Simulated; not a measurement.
# Pt6Pb6, a composed functional: a self-consistent calculation at fixed positions

Program: an electronic-structure code (development build), plane waves with its own PAW datasets. The cell is a slab in vacuum. It was generated, and needn't be a real material.

## Input

Lengths are in Å, energies in eV and positions fractional. Keys for the starting density, mixing and convergence are left out.

```yaml
crystal:
  lattice:
    - [5.312542, 0.0, 0.0]
    - [0.029031, -4.123348, 0.0]
    - [0.0, 0.0, 26.54145417]
  atoms:
    - { symbol: Pt, position: [0.251328, 0.399382, 0.36074345] }
    - { symbol: Pt, position: [0.274571, 0.919283, 0.49836257] }
    - { symbol: Pt, position: [0.300828, 0.471864, 0.63496742] }
    - { symbol: Pt, position: [0.761426, 0.951716, 0.40658985] }
    - { symbol: Pt, position: [0.747537, 0.402973, 0.54237125] }
    - { symbol: Pt, position: [0.783697, 0.920394, 0.67974626] }
    - { symbol: Pb, position: [0.024549, 0.899075, 0.32025374] }
    - { symbol: Pb, position: [0.041006, 0.429367, 0.45418541] }
    - { symbol: Pb, position: [0.02347, 0.937817, 0.58294434] }
    - { symbol: Pb, position: [0.502487, 0.94384, 0.32253497] }
    - { symbol: Pb, position: [0.496464, 0.423036, 0.46191788] }
    - { symbol: Pb, position: [0.539678, 0.924988, 0.58959808] }
kpoints:
  mp_grid: { grid: [4, 5, 1], shift: [0.5, 0.0, 0.0] }
magnetization:
  spin_polarized: false
scf:
  occupations: { method: gaussian, width: 0.1688 }
  lower_state_search: "off"
hamiltonian:
  pseudopotentials: { kind: paw }
  xc: { exchange: { pbe: 0.57, slater: 0.43 }, correlation: pbe }
efield:
  axis: 3
  dipole_correction: true
basis:
  ecutwfc: 420
```

## Result

- Free energy: -144576.3217 eV per cell, -12048.0268 eV per atom (its zero depends on the PAW datasets)
- Energy extrapolated to zero smearing: -144576.2729 eV per cell
- Valence electrons: 192
- k-points at the start of the run: 10
- Spin: not polarised

Electrons near each atom are the smooth valence density's integral over a sphere (radii in Å: Pt 1.40, Pb 1.40). The spheres may overlap, only waves up to 11 Å⁻¹ are summed, and the values aren't ionic charges.

| Atom | Electrons |
|---|---|
| Pt 1 | 17.21 |
| Pt 2 | 17.31 |
| Pt 3 | 16.83 |
| Pt 4 | 17.03 |
| Pt 5 | 17.24 |
| Pt 6 | 16.64 |
| Pb 7 | 12.40 |
| Pb 8 | 12.49 |
| Pb 9 | 12.39 |
| Pb 10 | 12.43 |
| Pb 11 | 12.61 |
| Pb 12 | 12.50 |

Long-wave Fourier components of the smooth valence density, as its integral over the cell times exp(-iG·r), in electrons:

| h k l | d, Å | Re | Im |
|---|---|---|---|
| 0 0 1 | 26.541 | -143 | -7.42 |
| 0 0 2 | 13.271 | 41.9 | 4.77 |
| 0 0 3 | 8.847 | 28.1 | 5.09 |
| 0 0 4 | 6.635 | -28.3 | -10.2 |
| 1 0 0 | 5.312 | -3.47 | -2.94 |
| 0 0 5 | 5.308 | -7.03 | 4.34 |
| 1 0 1 | 5.209 | -9.04 | 1.44 |
| 1 0 -1 | 5.209 | 16.6 | 5.21 |
| 1 0 2 | 4.932 | 6.29 | 1.63 |
| 1 0 -2 | 4.932 | -13.3 | -5.92 |
| 1 0 3 | 4.554 | 5.93 | -6.78 |
| 1 0 -3 | 4.554 | -2.99 | 2.01 |
| 0 0 6 | 4.424 | 23.7 | 7.00 |
| 1 0 4 | 4.147 | -9.45 | 6.68 |

This state isn't known to be the ground state.
